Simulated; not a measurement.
# Tb2Os4, RPBE: a self-consistent calculation at fixed positions

Program: an electronic-structure code (development build), plane waves with its own PAW datasets. The cell is a known structure type with other elements put in, then strained and with its atoms displaced. It was generated, and needn't be a real material.

## Input

Lengths are in Å, energies in eV and positions fractional. Keys for the starting density, mixing and convergence are left out.

```yaml
crystal:
  lattice:
    - [-4.0e-06, 3.755627, 3.836524]
    - [3.802776, -0.060784, 3.897304]
    - [3.77239, 3.786022, -0.030398]
  atoms:
    - { symbol: Tb, position: [0.016628, 0.981583, 0.990324] }
    - { symbol: Tb, position: [0.250534, 0.251066, 0.259251] }
    - { symbol: Os, position: [0.597122, 0.640608, 0.650082] }
    - { symbol: Os, position: [0.122859, 0.621669, 0.63046] }
    - { symbol: Os, position: [0.638733, 0.621829, 0.11568] }
    - { symbol: Os, position: [0.620302, 0.091464, 0.647388] }
kpoints:
  mp_grid: { grid: [4, 4, 4], shift: [0.0, 0.5, 0.5] }
magnetization:
  spin_polarized: false
scf:
  occupations: { method: fermi_dirac }
  lower_state_search: "off"
hamiltonian:
  pseudopotentials: { kind: paw }
  xc: rpbe
basis:
  ecutwfc: 420
```

## Result

- Free energy: -65491.1068 eV per cell, -10915.1845 eV per atom (its zero depends on the PAW datasets)
- Energy extrapolated to zero smearing: -65490.3604 eV per cell
- Valence electrons: 102
- k-points at the start of the run: 32
- Spin: not polarised

Electrons near each atom are the smooth valence density's integral over a sphere (radii in Å: Tb 1.40, Os 1.40). The spheres may overlap, only waves up to 11 Å⁻¹ are summed, and the values aren't ionic charges.

| Atom | Electrons |
|---|---|
| Tb 1 | 17.00 |
| Tb 2 | 16.96 |
| Os 3 | 14.98 |
| Os 4 | 14.92 |
| Os 5 | 14.93 |
| Os 6 | 14.95 |

Long-wave Fourier components of the smooth valence density, as the integral over the cell of the density times exp(-iG·r), in electrons:

| h k l | d, Å | Re | Im |
|---|---|---|---|
| 0 1 0 | 4.472 | -0.52 | 6.67 |
| 0 0 1 | 4.425 | 0.21 | 6.57 |
| 1 0 0 | 4.380 | -3.30 | -0.17 |
| 1 1 1 | 4.379 | 0.02 | -2.88 |
| 1 1 0 | 3.881 | -2.96 | 0.03 |
| 1 0 1 | 3.800 | -0.48 | 0.31 |
| 0 1 1 | 3.787 | -4.81 | 3.60 |
| 0 1 -1 | 2.748 | 22.0 | -0.44 |
| 1 2 1 | 2.721 | 21.6 | 0.41 |
| 1 0 -1 | 2.700 | 20.5 | 3.62 |
| 1 -1 0 | 2.693 | 20.7 | 0.58 |
| 2 1 1 | 2.684 | 21.0 | -1.67 |
| 1 1 2 | 2.672 | 21.0 | 0.94 |
| 1 2 0 | 2.353 | 16.9 | 21.0 |

This state isn't known to be the ground state. Spin polarisation was switched off, and a magnetic state may lie much lower.
